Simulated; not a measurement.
# Cr2F8Sr2, PBE: a self-consistent calculation at fixed positions

Program: an electronic-structure code (development build), plane waves with its own PAW datasets. The cell is disordered. It was generated, and needn't be a real material.

## Input

Lengths are in Å, energies in eV and positions fractional. Keys for the starting density, mixing and convergence are left out.

```yaml
crystal:
  lattice:
    - [6.151138, -0.104982, -0.178583]
    - [0.199597, 4.79779, -0.178107]
    - [1.095824, -0.902299, 6.328273]
  atoms:
    - { symbol: Cr, position: [0.507831, 0.525453, 0.453485] }
    - { symbol: Cr, position: [0.857645, 0.178143, 0.151474] }
    - { symbol: F, position: [0.286666, 0.266179, 0.228947] }
    - { symbol: F, position: [0.346356, 0.062603, 0.707296] }
    - { symbol: F, position: [0.556031, 0.391251, 0.043269] }
    - { symbol: F, position: [0.085613, 0.795759, 0.305227] }
    - { symbol: F, position: [0.232961, 0.182804, 0.496556] }
    - { symbol: F, position: [0.573205, 0.677791, 0.834677] }
    - { symbol: F, position: [0.406366, 0.083755, 0.97172] }
    - { symbol: F, position: [0.414233, 0.719633, 0.168905] }
    - { symbol: Sr, position: [0.794647, 0.0663, 0.641212] }
    - { symbol: Sr, position: [0.13423, 0.607066, 0.879148] }
kpoints:
  mp_grid: { grid: [3, 4, 3], shift: [0.5, 0.5, 0.0] }
magnetization:
  spin_polarized: false
scf:
  occupations: { method: fermi_dirac }
  lower_state_search: "off"
hamiltonian:
  pseudopotentials: { kind: paw }
  xc: pbe
basis:
  ecutwfc: 420
```

## Result

- Free energy: -20292.6946 eV per cell, -1691.0579 eV per atom (its zero depends on the PAW datasets)
- Energy extrapolated to zero smearing: -20292.3306 eV per cell
- Valence electrons: 104
- k-points at the start of the run: 18
- Spin: not polarised

Electrons near each atom are the smooth valence density's integral over a sphere (radii in Å: Cr 1.40, F 0.96, Sr 1.40). The spheres may overlap, only waves up to 11 Å⁻¹ are summed, and the values aren't ionic charges.

| Atom | Electrons |
|---|---|
| Cr 1 | 12.64 |
| Cr 2 | 12.70 |
| F 3 | 6.58 |
| F 4 | 6.62 |
| F 5 | 6.61 |
| F 6 | 6.60 |
| F 7 | 6.60 |
| F 8 | 6.62 |
| F 9 | 6.59 |
| F 10 | 6.59 |
| Sr 11 | 7.99 |
| Sr 12 | 7.95 |

Long-wave Fourier components of the smooth valence density, as its integral over the cell times exp(-iG·r), in electrons:

| h k l | d, Å | Re | Im |
|---|---|---|---|
| 0 0 1 | 6.322 | 5.86 | -9.64 |
| 1 0 0 | 6.084 | -19.5 | -11.7 |
| 1 0 1 | 4.753 | -3.52 | -1.50 |
| 0 1 0 | 4.731 | 0.84 | -10.7 |
| 0 1 -1 | 4.149 | 6.48 | -6.18 |
| 1 0 -1 | 4.089 | 1.10 | 8.48 |
| 1 1 0 | 3.830 | 16.5 | -3.60 |
| 1 -1 0 | 3.646 | 11.2 | 1.72 |
| 1 -1 1 | 3.516 | -14.4 | -3.15 |
| 0 1 1 | 3.507 | -5.65 | 4.65 |
| 1 1 -1 | 3.345 | -1.76 | 18.2 |
| 1 1 1 | 3.210 | 1.00 | -16.1 |
| 0 0 2 | 3.161 | -0.47 | -4.52 |
| 2 0 0 | 3.042 | 5.18 | 9.46 |

This state isn't known to be the ground state.
